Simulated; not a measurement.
# Fe2K2S4, r2SCAN +U: a self-consistent calculation at fixed positions

Program: an electronic-structure code (development build), plane waves with its own PAW datasets. The cell matches entry 1008695 of the Crystallography Open Database, at 1.041 times its volume per atom.

## Input

Lengths are in Å, energies in eV and positions fractional. Keys for the starting density, mixing and convergence are left out.

```yaml
crystal:
  lattice:
    - [3.58886854, 5.7410748, 0.0]
    - [3.58886854, -5.7410748, 0.0]
    - [2.15724344, 0.0, -5.03322344]
  atoms:
    - { symbol: Fe, position: [0.002, 0.998, 0.75] }
    - { symbol: Fe, position: [0.998, 0.002, 0.25] }
    - { symbol: K, position: [0.359, 0.641, 0.75] }
    - { symbol: K, position: [0.641, 0.359, 0.25] }
    - { symbol: S, position: [0.295, 0.077, 0.877] }
    - { symbol: S, position: [0.923, 0.705, 0.623] }
    - { symbol: S, position: [0.705, 0.923, 0.123] }
    - { symbol: S, position: [0.077, 0.295, 0.377] }
kpoints:
  mp_grid: { grid: [3, 3, 4], shift: [0.5, 0.5, 0.0] }
magnetization:
  spin_polarized: true
scf:
  occupations: { method: fermi_dirac }
hamiltonian:
  pseudopotentials: { kind: paw }
  xc: r2scan
  hubbard:
    projectors: all-electron-ortho-atomic
    sites: [{ species: Fe, l: d, u_eff: 3.8 }]
basis:
  ecutwfc: 500
```

## Result

- Free energy: -15683.9997 eV per cell, -1960.5000 eV per atom (its zero depends on the PAW datasets)
- Energy extrapolated to zero smearing: -15683.9996 eV per cell
- Valence electrons: 74
- k-points at the start of the run: 19 (the crystal's symmetry wasn't imposed)
- Spin: collinear
- Total spin moment of the cell: about 0.0 μB

Electrons near each atom are the smooth valence density's integral over a sphere (radii in Å: Fe 1.40, K 1.40, S 1.32). The spheres may overlap, only waves up to 11 Å⁻¹ are summed, and the values aren't ionic charges. The spin moments are the program's own, from other spheres that don't overlap.

| Atom | Electrons | Spin moment, μB |
|---|---|---|
| Fe 1 | 15.86 | 3.50 |
| Fe 2 | 15.86 | -3.50 |
| K 3 | 7.80 | 0.00 |
| K 4 | 7.80 | 0.00 |
| S 5 | 5.48 | 0.04 |
| S 6 | 5.48 | 0.04 |
| S 7 | 5.48 | -0.04 |
| S 8 | 5.48 | -0.04 |

Long-wave Fourier components of the smooth valence density, as its integral over the cell times exp(-iG·r), in electrons:

| h k l | d, Å | Re | Im |
|---|---|---|---|
| 1 -1 0 | 5.741 | 29.4 | 0.00 |
| 0 1 0 | 5.720 | 25.1 | 0.00 |
| 1 0 0 | 5.720 | 25.1 | 0.00 |
| 0 1 1 | 4.647 | -6.42 | 0.00 |
| 1 0 1 | 4.647 | 6.42 | 0.00 |
| 1 -1 1 | 3.785 | -1.01 | 0.00 |
| 1 -1 -1 | 3.785 | 1.01 | 0.00 |
| 1 -2 0 | 3.311 | 31.0 | 0.00 |
| 2 -1 0 | 3.311 | 31.0 | 0.00 |
| 1 1 0 | 3.299 | 26.1 | 0.00 |
| 0 1 -1 | 3.266 | 15.9 | 0.00 |
| 1 0 -1 | 3.266 | -15.9 | 0.00 |
| 1 -2 -1 | 3.057 | -1.97 | 0.00 |
| 2 -1 1 | 3.057 | 1.97 | 0.00 |

This state isn't known to be the ground state.
